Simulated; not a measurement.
# Cl, r2SCAN: a self-consistent calculation at fixed positions

Program: an electronic-structure code (development build), plane waves with its own PAW datasets. The system is an isolated atom, molecule or cluster in a periodic box.

## Input

Lengths are in Å, energies in eV and positions fractional. Keys for the starting density, mixing and convergence are left out.

```yaml
crystal:
  lattice:
    - [8.857833, 0.0, 0.0]
    - [0.0, 11.10155, 0.0]
    - [0.0, 0.0, 9.881451]
  atoms:
    - { symbol: Cl, position: [0.136482, 0.613373, 0.90935] }
kpoints:
  mp_grid: { grid: [1, 1, 1], shift: [0.0, 0.0, 0.0] }
magnetization:
  spin_polarized: false
scf:
  occupations: { method: gaussian, width: 0.016 }
  lower_state_search: "off"
hamiltonian:
  pseudopotentials: { kind: paw }
  xc: r2scan
basis:
  ecutwfc: 500
```

## Result

- Free energy: -1081.5811 eV per cell, -1081.5811 eV per atom (its zero depends on the PAW datasets)
- Energy extrapolated to zero smearing: -1081.5726 eV per cell
- Valence electrons: 7
- k-points at the start of the run: 1
- Spin: not polarised

Electrons near each atom are the smooth valence density's integral over a sphere (radii in Å: Cl 1.28). The spheres may overlap, only waves up to 11 Å⁻¹ are summed, and the values aren't ionic charges.

| Atom | Electrons |
|---|---|
| Cl 1 | 5.83 |

Long-wave Fourier components of the smooth valence density, as its integral over the cell times exp(-iG·r), in electrons:

| h k l | d, Å | Re | Im |
|---|---|---|---|
| 0 1 0 | 11.102 | -5.02 | 4.33 |
| 0 0 1 | 9.882 | 5.50 | 3.52 |
| 1 0 0 | 8.858 | 4.20 | -4.86 |
| 0 1 1 | 7.381 | -6.12 | 0.88 |
| 0 1 -1 | 7.381 | -1.76 | 5.93 |
| 1 1 0 | 6.924 | -0.01 | 6.08 |
| 1 -1 0 | 6.924 | -6.02 | 0.88 |
| 1 0 1 | 6.596 | 5.75 | -1.70 |
| 1 0 -1 | 6.596 | 0.86 | -5.94 |
| 1 1 1 | 5.670 | -3.07 | 4.78 |
| 1 1 -1 | 5.670 | 3.06 | 4.79 |
| 1 -1 1 | 5.670 | -5.18 | -2.34 |
| 1 -1 -1 | 5.670 | -4.29 | 3.72 |
| 0 2 0 | 5.551 | 0.82 | -5.57 |

This state isn't known to be the ground state.
